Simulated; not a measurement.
# SbBaO3, r2SCAN: a self-consistent calculation at fixed positions

Program: an electronic-structure code (development build), plane waves with its own PAW datasets. The cell is a known structure type with other elements put in, then strained and with its atoms displaced. It was generated, and needn't be a real material.

## Input

Lengths are in Å, energies in eV and positions fractional. Keys for the starting density, mixing and convergence are left out.

```yaml
crystal:
  lattice:
    - [4.038416, -0.005438, 0.035223]
    - [-0.005438, 3.971091, -0.026689]
    - [0.035223, -0.026689, 4.050578]
  atoms:
    - { symbol: Sb, position: [0.000828, 0.005701, 0.018139] }
    - { symbol: Ba, position: [0.479022, 0.499752, 0.503897] }
    - { symbol: O, position: [0.509905, 0.005842, 0.998849] }
    - { symbol: O, position: [0.000803, 0.48929, 0.00146] }
    - { symbol: O, position: [0.99542, 0.007703, 0.491012] }
kpoints:
  mp_grid: { grid: [5, 5, 5], shift: [0.5, 0.5, 0.0] }
magnetization:
  spin_polarized: false
scf:
  occupations: { method: fermi_dirac }
  lower_state_search: "off"
hamiltonian:
  pseudopotentials: { kind: paw }
  xc: r2scan
basis:
  ecutwfc: 500
```

## Result

- Free energy: -14171.2279 eV per cell, -2834.2456 eV per atom (its zero depends on the PAW datasets)
- Energy extrapolated to zero smearing: -14171.2178 eV per cell
- Valence electrons: 43
- k-points at the start of the run: 63
- Spin: not polarised

Electrons near each atom are the smooth valence density's integral over a sphere (radii in Å: Sb 1.40, Ba 1.40, O 0.95). The spheres may overlap, only waves up to 11 Å⁻¹ are summed, and the values aren't ionic charges.

| Atom | Electrons |
|---|---|
| Sb 1 | 14.04 |
| Ba 2 | 7.44 |
| O 3 | 5.84 |
| O 4 | 5.87 |
| O 5 | 5.85 |

Long-wave Fourier components of the smooth valence density, as its integral over the cell times exp(-iG·r), in electrons:

| h k l | d, Å | Re | Im |
|---|---|---|---|
| 0 0 1 | 4.050 | 10.6 | -1.37 |
| 1 0 0 | 4.038 | 10.7 | -0.32 |
| 0 1 0 | 3.971 | 10.6 | -1.16 |
| 1 0 1 | 2.885 | 7.18 | -0.86 |
| 0 1 -1 | 2.854 | 7.13 | 0.67 |
| 1 0 -1 | 2.835 | 6.98 | 1.81 |
| 1 -1 0 | 2.835 | 7.03 | 1.40 |
| 1 1 0 | 2.828 | 7.03 | 0.14 |
| 0 1 1 | 2.817 | 6.90 | -1.70 |
| 1 -1 1 | 2.346 | -5.96 | -0.92 |
| 1 1 1 | 2.321 | -5.92 | -1.26 |
| 1 1 -1 | 2.316 | -5.80 | 0.63 |
| 1 -1 -1 | 2.299 | -5.81 | 0.98 |
| 0 0 2 | 2.025 | 16.3 | -1.03 |

This state isn't known to be the ground state.
